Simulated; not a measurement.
# S8Pu8, a composed functional: a self-consistent calculation at fixed positions

Program: an electronic-structure code (development build), plane waves with its own PAW datasets. The cell is a known structure type with other elements put in, at an estimated volume. It was generated, and needn't be a real material.

## Input

Lengths are in Å, energies in eV and positions fractional. Keys for the starting density, mixing and convergence are left out.

```yaml
crystal:
  lattice:
    - [5.988819, 0.0, 0.0]
    - [0.0, 11.30521, 0.0]
    - [-1.024718, 0.0, 5.932493]
  atoms:
    - { symbol: S, position: [0.869, 0.42, 0.422] }
    - { symbol: S, position: [0.131, 0.92, 0.578] }
    - { symbol: Pu, position: [0.877, 0.688, 0.369] }
    - { symbol: Pu, position: [0.123, 0.188, 0.631] }
    - { symbol: S, position: [0.65, 0.25, 0.659] }
    - { symbol: S, position: [0.35, 0.75, 0.341] }
    - { symbol: S, position: [0.388, 0.441, 0.856] }
    - { symbol: S, position: [0.612, 0.941, 0.144] }
    - { symbol: S, position: [0.07, 0.248, 0.091] }
    - { symbol: S, position: [0.93, 0.748, 0.909] }
    - { symbol: Pu, position: [0.398, 0.722, 0.858] }
    - { symbol: Pu, position: [0.602, 0.222, 0.142] }
    - { symbol: Pu, position: [0.101, 0.0, 0.053] }
    - { symbol: Pu, position: [0.899, 0.5, 0.947] }
    - { symbol: Pu, position: [0.627, 0.979, 0.622] }
    - { symbol: Pu, position: [0.373, 0.479, 0.378] }
kpoints:
  mp_grid: { grid: [3, 2, 3], shift: [0.5, 0.0, 0.5] }
magnetization:
  spin_polarized: false
scf:
  occupations: { method: fermi_dirac, width: 0.0702 }
  lower_state_search: "off"
hamiltonian:
  pseudopotentials: { kind: paw }
  xc: { exchange: { rpw86: 0.38, b88: 0.62 }, correlation: lda }
basis:
  ecutwfc: 420
```

## Result

- Free energy: -129462.4388 eV per cell, -8091.4024 eV per atom (its zero depends on the PAW datasets)
- Energy extrapolated to zero smearing: -129461.5321 eV per cell
- Valence electrons: 176
- k-points at the start of the run: 10
- Spin: not polarised

Electrons near each atom are the smooth valence density's integral over a sphere (radii in Å: S 1.32, Pu 1.40). The spheres may overlap, only waves up to 11 Å⁻¹ are summed, and the values aren't ionic charges.

| Atom | Electrons |
|---|---|
| S 1 | 5.37 |
| S 2 | 5.37 |
| Pu 3 | 13.22 |
| Pu 4 | 13.22 |
| S 5 | 5.35 |
| S 6 | 5.35 |
| S 7 | 5.35 |
| S 8 | 5.35 |
| S 9 | 5.42 |
| S 10 | 5.42 |
| Pu 11 | 13.20 |
| Pu 12 | 13.20 |
| Pu 13 | 13.23 |
| Pu 14 | 13.23 |
| Pu 15 | 13.21 |
| Pu 16 | 13.21 |

Long-wave Fourier components of the smooth valence density, as the integral over the cell of the density times exp(-iG·r), in electrons:

| h k l | d, Å | Re | Im |
|---|---|---|---|
| 0 0 1 | 5.933 | 4.85 | 0.00 |
| 1 0 0 | 5.901 | 2.86 | 0.00 |
| 0 2 0 | 5.653 | 0.95 | -5.46 |
| 0 1 1 | 5.253 | -0.93 | 9.25 |
| 0 1 -1 | 5.253 | 0.93 | -9.25 |
| 1 1 0 | 5.231 | 1.05 | -1.46 |
| 1 -1 0 | 5.231 | -1.05 | -1.46 |
| 1 0 -1 | 4.593 | 0.27 | 0.00 |
| 1 1 -1 | 4.255 | -5.35 | -7.58 |
| 1 -1 -1 | 4.255 | 5.35 | -7.58 |
| 0 2 1 | 4.092 | 0.47 | -1.34 |
| 0 2 -1 | 4.092 | 0.47 | -1.34 |
| 1 2 0 | 4.082 | 3.68 | -8.19 |
| 1 -2 0 | 4.082 | 3.68 | 8.19 |

This state isn't known to be the ground state.
